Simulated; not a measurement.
# CaAs, a composed functional: a self-consistent calculation at fixed positions

Program: an electronic-structure code (development build), plane waves with its own PAW datasets. The cell is a known structure type with other elements put in, at an estimated volume. It was generated, and needn't be a real material.

## Input

Lengths are in Å, energies in eV and positions fractional. Keys for the starting density, mixing and convergence are left out.

```yaml
crystal:
  lattice:
    - [0.0, 2.922779, 2.922779]
    - [2.922779, 0.0, 2.922779]
    - [2.922779, 2.922779, 0.0]
  atoms:
    - { symbol: Ca, position: [0.0, 0.0, 0.0] }
    - { symbol: As, position: [0.5, 0.5, 0.5] }
kpoints:
  mp_grid: { grid: [3, 3, 3], shift: [0, 0, 0] }
magnetization:
  spin_polarized: false
scf:
  occupations: { method: fermi_dirac }
hamiltonian:
  pseudopotentials: { kind: paw }
  xc: { exchange: pbe, correlation: pbe, exx: { coeff: 0.265 } }
basis:
  ecutwfc: 420
```

## Result

The hybrid ran on the mesh above. Its free energy and density were then corrected to a 5×5×5 mesh, by adding the change that a PBE run showed between the two meshes.

- Free energy: -6676.5612 eV per cell, -3338.2806 eV per atom (its zero depends on the PAW datasets)
- Valence electrons: 25
- k-points at the start of the run: 4
- Spin: not polarised

Electrons near each atom are the smooth valence density's integral over a sphere (radii in Å: Ca 1.40, As 1.40). The spheres may overlap, only waves up to 11 Å⁻¹ are summed, and the values aren't ionic charges.

| Atom | Electrons |
|---|---|
| Ca 1 | 8.52 |
| As 2 | 14.02 |

Long-wave Fourier components of the smooth valence density, as the integral over the cell of the density times exp(-iG·r), in electrons:

| h k l | d, Å | Re | Im |
|---|---|---|---|
| 0 1 0 | 3.375 | -4.70 | 0.00 |
| 1 0 0 | 3.375 | -4.70 | 0.00 |
| 1 1 1 | 3.375 | -4.70 | 0.00 |
| 0 0 1 | 3.375 | -4.70 | 0.00 |
| 0 1 1 | 2.923 | 15.3 | 0.00 |
| 1 0 1 | 2.923 | 15.3 | 0.00 |
| 1 1 0 | 2.923 | 15.3 | 0.00 |
| 1 1 2 | 2.067 | 11.1 | 0.00 |
| 1 2 1 | 2.067 | 11.1 | 0.00 |
| 1 -1 0 | 2.067 | 11.1 | 0.00 |
| 2 1 1 | 2.067 | 11.1 | 0.00 |
| 0 1 -1 | 2.067 | 11.1 | 0.00 |
| 1 0 -1 | 2.067 | 11.1 | 0.00 |
| 1 -1 1 | 1.762 | -3.28 | 0.00 |

This state isn't known to be the ground state.
